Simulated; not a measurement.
# Ni2Hg2, PBE0: a self-consistent calculation at fixed positions

Program: an electronic-structure code (development build), plane waves with its own PAW datasets. The cell is a known structure type with other elements put in, at an estimated volume. It was generated, and needn't be a real material.

## Input

Lengths are in Å, energies in eV and positions fractional. Keys for the starting density, mixing and convergence are left out.

```yaml
crystal:
  lattice:
    - [3.860666, 0.0, 0.0]
    - [-1.930333, 3.343437, 0.0]
    - [0.0, 0.0, 5.032233]
  atoms:
    - { symbol: Ni, position: [0.0, 0.0, 0.0], spin: 2.0 }
    - { symbol: Ni, position: [0.0, 0.0, 0.5], spin: 2.0 }
    - { symbol: Hg, position: [0.3333, 0.6667, 0.25], spin: 0.0 }
    - { symbol: Hg, position: [0.6666, 0.3333, 0.75], spin: 0.0 }
kpoints:
  mp_grid: { grid: [5, 5, 4], shift: [0, 0, 0] }
magnetization:
  spin_polarized: true
scf:
  occupations: { method: fermi_dirac }
hamiltonian:
  pseudopotentials: { kind: paw }
  xc: pbe0
basis:
  ecutwfc: 420
```

## Result

- Free energy: -39301.8267 eV per cell, -9825.4567 eV per atom (its zero depends on the PAW datasets)
- Energy extrapolated to zero smearing: -39301.8208 eV per cell
- Valence electrons: 76
- k-points at the start of the run: 27
- Spin: collinear
- Total spin moment of the cell: about 1.1 μB

Electrons near each atom are the smooth valence density's integral over a sphere (radii in Å: Ni 1.38, Hg 1.40). The spheres may overlap, only waves up to 11 Å⁻¹ are summed, and the values aren't ionic charges. The spin moments are the program's own, from other spheres that don't overlap.

| Atom | Electrons | Spin moment, μB |
|---|---|---|
| Ni 1 | 17.81 | 0.66 |
| Ni 2 | 17.81 | 0.66 |
| Hg 3 | 18.86 | -0.01 |
| Hg 4 | 18.86 | -0.01 |

Long-wave Fourier components of the smooth valence density, as its integral over the cell times exp(-iG·r), in electrons:

| h k l | d, Å | Re | Im |
|---|---|---|---|
| 0 1 0 | 3.343 | 15.1 | 0.00 |
| 1 0 0 | 3.343 | 15.1 | 0.00 |
| 1 -1 0 | 3.343 | 15.1 | 0.00 |
| 0 1 1 | 2.785 | 20.2 | 0.00 |
| 0 1 -1 | 2.785 | -20.2 | 0.00 |
| 1 0 1 | 2.785 | -20.2 | -0.01 |
| 1 0 -1 | 2.785 | 20.2 | 0.01 |
| 1 -1 1 | 2.785 | 20.2 | 0.01 |
| 1 -1 -1 | 2.785 | -20.2 | -0.01 |
| 0 0 2 | 2.516 | 3.69 | 0.00 |
| 0 1 2 | 2.010 | 29.0 | 0.00 |
| 0 1 -2 | 2.010 | 29.0 | 0.00 |
| 1 0 2 | 2.010 | 29.0 | 0.00 |
| 1 0 -2 | 2.010 | 29.0 | 0.00 |

This state isn't known to be the ground state.
